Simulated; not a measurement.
# I6Cs2Pt, PBE: a self-consistent calculation at fixed positions

Program: an electronic-structure code (development build), plane waves with its own PAW datasets. The cell matches entry 1530777 of the Crystallography Open Database, at 1.017 times its volume per atom.

## Input

Lengths are in Å, energies in eV and positions fractional. Keys for the starting density, mixing and convergence are left out.

```yaml
crystal:
  lattice:
    - [0.0, 5.712304, 5.712304]
    - [5.712304, 0.0, 5.712304]
    - [5.712304, 5.712304, 0.0]
  atoms:
    - { symbol: I, position: [0.7647, 0.2353, 0.2353] }
    - { symbol: I, position: [0.2353, 0.7647, 0.2353] }
    - { symbol: I, position: [0.2353, 0.7647, 0.7647] }
    - { symbol: I, position: [0.7647, 0.2353, 0.7647] }
    - { symbol: I, position: [0.2353, 0.2353, 0.7647] }
    - { symbol: I, position: [0.7647, 0.7647, 0.2353] }
    - { symbol: Cs, position: [0.25, 0.25, 0.25] }
    - { symbol: Cs, position: [0.75, 0.75, 0.75] }
    - { symbol: Pt, position: [0.0, 0.0, 0.0] }
kpoints:
  mp_grid: { grid: [3, 3, 3], shift: [0.0, 0.0, 0.0] }
magnetization:
  spin_polarized: false
scf:
  occupations: { method: fermi_dirac }
  lower_state_search: "off"
hamiltonian:
  pseudopotentials: { kind: paw }
  xc: pbe
basis:
  ecutwfc: 420
```

## Result

- Free energy: -68949.4016 eV per cell, -7661.0446 eV per atom (its zero depends on the PAW datasets)
- Energy extrapolated to zero smearing: -68949.3947 eV per cell
- Valence electrons: 138
- k-points at the start of the run: 4
- Spin: not polarised

Electrons near each atom are the smooth valence density's integral over a sphere (radii in Å: I 1.40, Cs 1.40, Pt 1.40). The spheres may overlap, only waves up to 11 Å⁻¹ are summed, and the values aren't ionic charges.

| Atom | Electrons |
|---|---|
| I 1 | 15.08 |
| I 2 | 15.08 |
| I 3 | 15.08 |
| I 4 | 15.08 |
| I 5 | 15.08 |
| I 6 | 15.08 |
| Cs 7 | 6.68 |
| Cs 8 | 6.68 |
| Pt 9 | 16.96 |

Long-wave Fourier components of the smooth valence density, as its integral over the cell times exp(-iG·r), in electrons:

| h k l | d, Å | Re | Im |
|---|---|---|---|
| 0 0 1 | 6.596 | 24.3 | 0.00 |
| 0 1 0 | 6.596 | 24.3 | 0.00 |
| 1 0 0 | 6.596 | 24.3 | 0.00 |
| 1 1 1 | 6.596 | 24.3 | 0.00 |
| 0 1 1 | 5.712 | 31.9 | 0.00 |
| 1 0 1 | 5.712 | 31.9 | 0.00 |
| 1 1 0 | 5.712 | 31.9 | 0.00 |
| 0 1 -1 | 4.039 | -1.59 | 0.00 |
| 1 0 -1 | 4.039 | -1.59 | 0.00 |
| 1 1 2 | 4.039 | -1.59 | 0.00 |
| 1 2 1 | 4.039 | -1.59 | 0.00 |
| 1 -1 0 | 4.039 | -1.59 | 0.00 |
| 2 1 1 | 4.039 | -1.59 | 0.00 |
| 0 1 2 | 3.445 | 10.1 | 0.00 |

This state isn't known to be the ground state.
